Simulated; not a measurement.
# Sn8Au8Mg8, r2SCAN: a self-consistent calculation at fixed positions

Program: an electronic-structure code (development build), plane waves with its own PAW datasets. The cell is strained, with displaced atoms. It was generated, and needn't be a real material.

## Input

Lengths are in Å, energies in eV and positions fractional. Keys for the starting density, mixing and convergence are left out.

```yaml
crystal:
  lattice:
    - [0.063569, 6.408561, 6.577758]
    - [6.485802, 0.033078, 6.608249]
    - [6.532267, 6.485518, -0.013387]
  atoms:
    - { symbol: Sn, position: [0.02024, 0.98771, 0.994239] }
    - { symbol: Sn, position: [0.003776, 0.013439, 0.503641] }
    - { symbol: Sn, position: [0.022686, 0.497515, 0.974655] }
    - { symbol: Sn, position: [0.989586, 0.495254, 0.510952] }
    - { symbol: Sn, position: [0.539255, 0.983202, 0.989553] }
    - { symbol: Sn, position: [0.498436, 0.028723, 0.468175] }
    - { symbol: Sn, position: [0.493955, 0.511975, 0.977612] }
    - { symbol: Sn, position: [0.489608, 0.520663, 0.478693] }
    - { symbol: Au, position: [0.130357, 0.117024, 0.150223] }
    - { symbol: Au, position: [0.122027, 0.105044, 0.612687] }
    - { symbol: Au, position: [0.140004, 0.604218, 0.151226] }
    - { symbol: Au, position: [0.137684, 0.633623, 0.619924] }
    - { symbol: Au, position: [0.60799, 0.143728, 0.109926] }
    - { symbol: Au, position: [0.636221, 0.110575, 0.587565] }
    - { symbol: Au, position: [0.642154, 0.611783, 0.10666] }
    - { symbol: Au, position: [0.606189, 0.654364, 0.628204] }
    - { symbol: Mg, position: [0.24428, 0.225164, 0.267087] }
    - { symbol: Mg, position: [0.247295, 0.275728, 0.75638] }
    - { symbol: Mg, position: [0.224637, 0.758618, 0.259111] }
    - { symbol: Mg, position: [0.236622, 0.776778, 0.733913] }
    - { symbol: Mg, position: [0.695841, 0.247382, 0.280425] }
    - { symbol: Mg, position: [0.749483, 0.27161, 0.748412] }
    - { symbol: Mg, position: [0.736855, 0.73164, 0.285076] }
    - { symbol: Mg, position: [0.766762, 0.764985, 0.749414] }
kpoints:
  mp_grid: { grid: [3, 3, 3], shift: [0.0, 0.5, 0.5] }
magnetization:
  spin_polarized: false
scf:
  occupations: { method: fermi_dirac }
  lower_state_search: "off"
hamiltonian:
  pseudopotentials: { kind: paw }
  xc: r2scan
basis:
  ecutwfc: 500
```

## Result

- Free energy: -169036.1275 eV per cell, -7043.1720 eV per atom (its zero depends on the PAW datasets)
- Energy extrapolated to zero smearing: -169036.0006 eV per cell
- Valence electrons: 344
- k-points at the start of the run: 14
- Spin: not polarised

Electrons near each atom are the smooth valence density's integral over a sphere (radii in Å: Sn 1.40, Au 1.40, Mg 1.40). The spheres may overlap, only waves up to 11 Å⁻¹ are summed, and the values aren't ionic charges.

| Atom | Electrons |
|---|---|
| Sn 1 | 12.17 |
| Sn 2 | 12.48 |
| Sn 3 | 12.26 |
| Sn 4 | 12.25 |
| Sn 5 | 12.23 |
| Sn 6 | 12.40 |
| Sn 7 | 12.30 |
| Sn 8 | 12.28 |
| Au 9 | 17.98 |
| Au 10 | 18.18 |
| Au 11 | 17.98 |
| Au 12 | 18.11 |
| Au 13 | 18.04 |
| Au 14 | 18.08 |
| Au 15 | 17.96 |
| Au 16 | 18.02 |
| Mg 17 | 9.07 |
| Mg 18 | 8.83 |
| Mg 19 | 8.94 |
| Mg 20 | 9.07 |
| Mg 21 | 9.14 |
| Mg 22 | 8.85 |
| Mg 23 | 8.86 |
| Mg 24 | 8.96 |

Long-wave Fourier components of the smooth valence density, as its integral over the cell times exp(-iG·r), in electrons:

| h k l | d, Å | Re | Im |
|---|---|---|---|
| 0 0 1 | 7.561 | -11.3 | -2.92 |
| 1 1 1 | 7.540 | -0.74 | 3.52 |
| 0 1 0 | 7.487 | 2.75 | 3.08 |
| 1 0 0 | 7.440 | -2.78 | -4.74 |
| 1 1 0 | 6.600 | 2.90 | 2.78 |
| 0 1 1 | 6.476 | -17.9 | -2.30 |
| 1 0 1 | 6.430 | -7.89 | 7.47 |
| 1 2 1 | 4.629 | 0.24 | 4.51 |
| 0 1 -1 | 4.621 | 0.52 | 1.52 |
| 1 0 -1 | 4.616 | 0.57 | -3.44 |
| 1 1 2 | 4.602 | -1.67 | -2.97 |
| 2 1 1 | 4.590 | -1.87 | 6.86 |
| 1 -1 0 | 4.524 | 1.06 | -1.17 |
| 1 1 -1 | 3.974 | -5.18 | -1.50 |

This state isn't known to be the ground state.
